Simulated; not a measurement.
# SmSi2Ru2, PBE +U: a self-consistent calculation at fixed positions

Program: an electronic-structure code (development build), plane waves with its own PAW datasets. The cell is a known structure type with other elements put in, at an estimated volume. It was generated, and needn't be a real material.

## Input

Lengths are in Å, energies in eV and positions fractional. Keys for the starting density, mixing and convergence are left out.

```yaml
crystal:
  lattice:
    - [0.0, 4.14592992, 0.0]
    - [4.14592992, 0.0, 0.0]
    - [2.07296496, 2.07296496, -4.92452313]
  atoms:
    - { symbol: Sm, position: [0.0, 0.0, 0.0], spin: 5.0 }
    - { symbol: Si, position: [0.3697, 0.3697, 0.2606] }
    - { symbol: Si, position: [0.6303, 0.6303, 0.7394] }
    - { symbol: Ru, position: [0.75, 0.25, 0.5], spin: 2.0 }
    - { symbol: Ru, position: [0.25, 0.75, 0.5], spin: 2.0 }
kpoints:
  mp_grid: { grid: [5, 5, 4], shift: [0.0, 0.0, 0.5] }
magnetization:
  spin_polarized: true
scf:
  occupations: { method: fermi_dirac, width: 0.0404 }
hamiltonian:
  pseudopotentials: { kind: paw }
  xc: pbe
  hubbard:
    projectors: all-electron-ortho-atomic
    sites: [{ species: Sm, l: f, u: 7.3, j: 0.74 }]
basis:
  ecutwfc: 420
```

## Result

- Free energy: -21276.6516 eV per cell, -4255.3303 eV per atom (its zero depends on the PAW datasets)
- Energy extrapolated to zero smearing: -21276.6440 eV per cell
- Valence electrons: 56
- k-points at the start of the run: 50 (the crystal's symmetry wasn't imposed)
- Spin: collinear
- Total spin moment of the cell: about 5.2 μB

Electrons near each atom are the smooth valence density's integral over a sphere (radii in Å: Sm 1.40, Si 1.40, Ru 1.40). The spheres may overlap, only waves up to 11 Å⁻¹ are summed, and the values aren't ionic charges. The spin moments are the program's own, from other spheres that don't overlap.

| Atom | Electrons | Spin moment, μB |
|---|---|---|
| Sm 1 | 13.57 | 5.09 |
| Si 2 | 3.95 | -0.01 |
| Si 3 | 3.95 | -0.01 |
| Ru 4 | 15.46 | -0.02 |
| Ru 5 | 15.46 | -0.02 |

Eigenvalues of the Hubbard occupation matrices (spin up; spin down):

- Sm 1 4f: 0.01 0.02 1.00 1.00 1.00 1.00 1.00; 0.00 0.00 0.00 0.00 0.00 0.01 0.01

Long-wave Fourier components of the smooth valence density, as its integral over the cell times exp(-iG·r), in electrons:

| h k l | d, Å | Re | Im |
|---|---|---|---|
| 0 0 1 | 4.925 | -14.5 | 0.00 |
| 0 1 0 | 3.821 | 7.98 | 0.00 |
| 0 1 1 | 3.821 | 7.99 | 0.00 |
| 1 0 0 | 3.821 | 7.98 | 0.00 |
| 1 0 1 | 3.821 | 7.99 | 0.00 |
| 1 1 1 | 2.932 | -8.56 | 0.00 |
| 1 -1 0 | 2.932 | -8.57 | 0.00 |
| 0 1 2 | 2.574 | 8.23 | 0.00 |
| 0 1 -1 | 2.574 | 8.22 | 0.00 |
| 1 0 2 | 2.574 | 8.23 | 0.00 |
| 1 0 -1 | 2.574 | 8.22 | 0.00 |
| 1 1 0 | 2.519 | 23.0 | 0.00 |
| 1 1 2 | 2.519 | 23.0 | 0.00 |
| 1 -1 1 | 2.519 | 23.0 | 0.00 |

This state isn't known to be the ground state. An open f shell has many self-consistent states, and a run often ends in a higher one.
